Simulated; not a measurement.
# PdSbLi2, a composed functional: a self-consistent calculation at fixed positions

Program: an electronic-structure code (development build), plane waves with its own PAW datasets. The cell is a known structure type with other elements put in, at an estimated volume. It was generated, and needn't be a real material.

## Input

Lengths are in Å, energies in eV and positions fractional. Keys for the starting density, mixing and convergence are left out.

```yaml
crystal:
  lattice:
    - [0.0, 3.237, 3.237]
    - [3.237, 0.0, 3.237]
    - [3.237, 3.237, 0.0]
  atoms:
    - { symbol: Pd, position: [0.75, 0.75, 0.75], spin: 1.0 }
    - { symbol: Sb, position: [0.0, 0.0, 0.0] }
    - { symbol: Li, position: [0.25, 0.25, 0.25] }
    - { symbol: Li, position: [0.5, 0.5, 0.5] }
kpoints:
  mp_grid: { grid: [5, 5, 5], shift: [0, 0, 0] }
magnetization:
  spin_polarized: true
scf:
  occupations: { method: fermi_dirac, width: 0.0143 }
hamiltonian:
  pseudopotentials: { kind: paw }
  xc:
    exchange: pbe
    correlation: pbe
    exx: { coeff: 0.309, omega: 0.212 }
basis:
  ecutwfc: 420
```

## Result

- Free energy: -13878.2165 eV per cell, -3469.5541 eV per atom (its zero depends on the PAW datasets)
- Energy extrapolated to zero smearing: -13878.2161 eV per cell
- Valence electrons: 39
- k-points at the start of the run: 10
- Spin: collinear
- Total spin moment of the cell: about 0.0 μB

Electrons near each atom are the smooth valence density's integral over a sphere (radii in Å: Pd 1.40, Sb 1.40, Li 1.40). The spheres may overlap, only waves up to 11 Å⁻¹ are summed, and the values aren't ionic charges. The spin moments are the program's own, from other spheres that don't overlap.

| Atom | Electrons | Spin moment, μB |
|---|---|---|
| Pd 1 | 17.36 | 0.01 |
| Sb 2 | 13.13 | 0.01 |
| Li 3 | 2.74 | 0.00 |
| Li 4 | 2.68 | 0.00 |

Long-wave Fourier components of the smooth valence density, as its integral over the cell times exp(-iG·r), in electrons:

| h k l | d, Å | Re | Im |
|---|---|---|---|
| 0 0 1 | 3.738 | 8.33 | 11.5 |
| 0 1 0 | 3.738 | 8.33 | 11.5 |
| 1 0 0 | 3.738 | 8.33 | 11.5 |
| 1 1 1 | 3.738 | 8.33 | -11.5 |
| 0 1 1 | 3.237 | -2.97 | 0.00 |
| 1 0 1 | 3.237 | -2.97 | 0.00 |
| 1 1 0 | 3.237 | -2.97 | 0.00 |
| 0 1 -1 | 2.289 | 18.9 | 0.00 |
| 1 0 -1 | 2.289 | 18.9 | 0.00 |
| 1 1 2 | 2.289 | 18.9 | 0.00 |
| 1 2 1 | 2.289 | 18.9 | 0.00 |
| 1 -1 0 | 2.289 | 18.9 | 0.00 |
| 2 1 1 | 2.289 | 18.9 | 0.00 |
| 0 1 2 | 1.952 | 4.19 | -5.65 |

This state isn't known to be the ground state.
